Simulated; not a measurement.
# BaSi6, LDA: a self-consistent calculation at fixed positions

Program: an electronic-structure code (development build), plane waves with its own PAW datasets. The cell is a known structure type with other elements put in, then strained and with its atoms displaced. It was generated, and needn't be a real material.

## Input

Lengths are in Å, energies in eV and positions fractional. Keys for the starting density, mixing and convergence are left out.

```yaml
crystal:
  lattice:
    - [5.092711, 0.01593, -0.014548]
    - [0.01593, 5.081173, -0.006963]
    - [-0.014548, -0.006963, 5.089322]
  atoms:
    - { symbol: Ba, position: [0.98225, 0.002228, 0.013598] }
    - { symbol: Si, position: [0.22168, 0.45558, 0.523106] }
    - { symbol: Si, position: [0.518702, 0.203602, 0.521655] }
    - { symbol: Si, position: [0.831811, 0.504006, 0.500556] }
    - { symbol: Si, position: [0.486452, 0.83122, 0.548935] }
    - { symbol: Si, position: [0.491446, 0.498971, 0.220137] }
    - { symbol: Si, position: [0.476296, 0.490326, 0.787058] }
kpoints:
  mp_grid: { grid: [4, 4, 4], shift: [0.5, 0.5, 0.0] }
magnetization:
  spin_polarized: false
scf:
  occupations: { method: fermi_dirac }
  lower_state_search: "off"
hamiltonian:
  pseudopotentials: { kind: paw }
  xc: lda
basis:
  ecutwfc: 420
```

## Result

- Free energy: -9421.4588 eV per cell, -1345.9227 eV per atom (its zero depends on the PAW datasets)
- Energy extrapolated to zero smearing: -9421.4047 eV per cell
- Valence electrons: 34
- k-points at the start of the run: 32
- Spin: not polarised

Electrons near each atom are the smooth valence density's integral over a sphere (radii in Å: Ba 1.40, Si 1.40). The spheres may overlap, only waves up to 11 Å⁻¹ are summed, and the values aren't ionic charges.

| Atom | Electrons |
|---|---|
| Ba 1 | 7.34 |
| Si 2 | 5.05 |
| Si 3 | 5.03 |
| Si 4 | 4.20 |
| Si 5 | 4.30 |
| Si 6 | 4.28 |
| Si 7 | 4.82 |

Long-wave Fourier components of the smooth valence density, as its integral over the cell times exp(-iG·r), in electrons:

| h k l | d, Å | Re | Im |
|---|---|---|---|
| 1 0 0 | 5.093 | -2.22 | -0.08 |
| 0 0 1 | 5.089 | -2.84 | 1.01 |
| 0 1 0 | 5.081 | -1.82 | -1.21 |
| 1 0 -1 | 3.610 | 5.54 | 1.70 |
| 1 1 0 | 3.608 | 5.21 | 1.22 |
| 0 1 -1 | 3.601 | 5.94 | 0.92 |
| 0 1 1 | 3.591 | 5.80 | 0.27 |
| 1 0 1 | 3.590 | 6.44 | -0.49 |
| 1 -1 0 | 3.586 | 5.61 | 0.86 |
| 1 1 -1 | 2.952 | 5.39 | 0.64 |
| 1 1 1 | 2.935 | 4.97 | -0.38 |
| 1 -1 -1 | 2.934 | 5.18 | 0.94 |
| 1 -1 1 | 2.928 | 4.51 | 0.01 |
| 2 0 0 | 2.546 | 4.09 | 1.13 |

This state isn't known to be the ground state.
